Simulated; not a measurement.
# Ge4Ba, r2SCAN: a self-consistent calculation at fixed positions

Program: an electronic-structure code (development build), plane waves with its own PAW datasets. The cell is a known structure type with other elements put in, at an estimated volume. It was generated, and needn't be a real material.

## Input

Lengths are in Å, energies in eV and positions fractional. Keys for the starting density, mixing and convergence are left out.

```yaml
crystal:
  lattice:
    - [0.0, 4.581541, 0.0]
    - [4.581541, 0.0, 0.0]
    - [2.29077, 2.29077, -5.430532]
  atoms:
    - { symbol: Ge, position: [0.75, 0.25, 0.5] }
    - { symbol: Ge, position: [0.25, 0.75, 0.5] }
    - { symbol: Ge, position: [0.377, 0.377, 0.246] }
    - { symbol: Ge, position: [0.623, 0.623, 0.754] }
    - { symbol: Ba, position: [0.0, 0.0, 0.0] }
kpoints:
  mp_grid: { grid: [4, 4, 4], shift: [0.0, 0.0, 0.5] }
magnetization:
  spin_polarized: false
scf:
  occupations: { method: gaussian, width: 0.2951 }
  lower_state_search: "off"
hamiltonian:
  pseudopotentials: { kind: paw }
  xc: r2scan
basis:
  ecutwfc: 500
```

## Result

- Free energy: -23177.0349 eV per cell, -4635.4070 eV per atom (its zero depends on the PAW datasets)
- Energy extrapolated to zero smearing: -23176.9965 eV per cell
- Valence electrons: 66
- k-points at the start of the run: 11
- Spin: not polarised

Electrons near each atom are the smooth valence density's integral over a sphere (radii in Å: Ge 1.40, Ba 1.40). The spheres may overlap, only waves up to 11 Å⁻¹ are summed, and the values aren't ionic charges.

| Atom | Electrons |
|---|---|
| Ge 1 | 12.91 |
| Ge 2 | 12.91 |
| Ge 3 | 12.98 |
| Ge 4 | 12.98 |
| Ba 5 | 7.36 |

Long-wave Fourier components of the smooth valence density, as its integral over the cell times exp(-iG·r), in electrons:

| h k l | d, Å | Re | Im |
|---|---|---|---|
| 0 0 1 | 5.431 | -17.0 | 0.00 |
| 0 1 0 | 4.221 | -10.8 | 0.00 |
| 1 0 0 | 4.221 | -10.8 | 0.00 |
| 0 1 1 | 4.221 | -10.8 | 0.00 |
| 1 0 1 | 4.221 | -10.8 | 0.00 |
| 1 -1 0 | 3.240 | 3.82 | 0.00 |
| 1 1 1 | 3.240 | 3.82 | 0.00 |
| 0 1 2 | 2.841 | 15.8 | 0.00 |
| 0 1 -1 | 2.841 | 15.8 | 0.00 |
| 1 0 2 | 2.841 | 15.8 | 0.00 |
| 1 0 -1 | 2.841 | 15.8 | 0.00 |
| 1 1 0 | 2.782 | 21.9 | 0.00 |
| 1 1 2 | 2.782 | 21.9 | 0.00 |
| 1 -1 1 | 2.782 | 21.9 | 0.00 |

This state isn't known to be the ground state.
